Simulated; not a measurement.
# Cs2Cr2Cl6, LDA +U: a self-consistent calculation at fixed positions

Program: an electronic-structure code (development build), plane waves with its own PAW datasets. The cell is a known structure type with other elements put in, at an estimated volume. It was generated, and needn't be a real material.

## Input

Lengths are in Å, energies in eV and positions fractional. Keys for the starting density, mixing and convergence are left out.

```yaml
crystal:
  lattice:
    - [7.226563, 0.0, 0.0]
    - [-3.613281, 6.258389, 0.0]
    - [0.0, 0.0, 5.990056]
  atoms:
    - { symbol: Cs, position: [0.3333, 0.6667, 0.75] }
    - { symbol: Cs, position: [0.6666, 0.3333, 0.25] }
    - { symbol: Cr, position: [0.0, 0.0, 0.0], spin: 3.0 }
    - { symbol: Cr, position: [0.0, 0.0, 0.5], spin: -3.0 }
    - { symbol: Cl, position: [0.15346, 0.30692, 0.25] }
    - { symbol: Cl, position: [0.84654, 0.15346, 0.75] }
    - { symbol: Cl, position: [0.69308, 0.84654, 0.25] }
    - { symbol: Cl, position: [0.84654, 0.69308, 0.75] }
    - { symbol: Cl, position: [0.15346, 0.84654, 0.25] }
    - { symbol: Cl, position: [0.30692, 0.15346, 0.75] }
kpoints:
  mp_grid: { grid: [3, 3, 3], shift: [0.0, 0.0, 0.0] }
magnetization:
  spin_polarized: true
scf:
  occupations: { method: fermi_dirac, width: 0.0155 }
hamiltonian:
  pseudopotentials: { kind: paw }
  xc: lda
  hubbard:
    projectors: all-electron-ortho-atomic
    sites: [{ species: Cr, l: d, u_eff: 6.71 }]
    double_counting: amf
basis:
  ecutwfc: 420
```

## Result

- Free energy: -23942.1858 eV per cell, -2394.2186 eV per atom (its zero depends on the PAW datasets)
- Energy extrapolated to zero smearing: -23942.1858 eV per cell
- Valence electrons: 88
- k-points at the start of the run: 14 (the crystal's symmetry wasn't imposed)
- Spin: collinear, with every site's spin moment under 0.01 μB

Electrons near each atom are the smooth valence density's integral over a sphere (radii in Å: Cs 1.40, Cr 1.40, Cl 1.28). The spheres may overlap, only waves up to 11 Å⁻¹ are summed, and the values aren't ionic charges.

| Atom | Electrons |
|---|---|
| Cs 1 | 6.66 |
| Cs 2 | 6.66 |
| Cr 3 | 13.21 |
| Cr 4 | 13.21 |
| Cl 5 | 6.26 |
| Cl 6 | 6.25 |
| Cl 7 | 6.25 |
| Cl 8 | 6.26 |
| Cl 9 | 6.25 |
| Cl 10 | 6.25 |

Long-wave Fourier components of the smooth valence density, as its integral over the cell times exp(-iG·r), in electrons:

| h k l | d, Å | Re | Im |
|---|---|---|---|
| 0 1 0 | 6.258 | 27.7 | 0.00 |
| 1 0 0 | 6.258 | 27.7 | 0.00 |
| 1 -1 0 | 6.258 | 27.7 | 0.00 |
| 0 1 1 | 4.327 | -1.66 | 0.00 |
| 0 1 -1 | 4.327 | 1.62 | 0.00 |
| 1 0 1 | 4.327 | 1.66 | 0.00 |
| 1 0 -1 | 4.327 | -1.62 | 0.00 |
| 1 -1 1 | 4.327 | -1.64 | 0.00 |
| 1 -1 -1 | 4.327 | 1.64 | 0.00 |
| 1 1 0 | 3.613 | 20.6 | 0.00 |
| 1 -2 0 | 3.613 | 20.6 | 0.00 |
| 2 -1 0 | 3.613 | 20.6 | 0.01 |
| 0 2 0 | 3.129 | 5.10 | 0.00 |
| 2 0 0 | 3.129 | 5.10 | 0.00 |

This state isn't known to be the ground state.
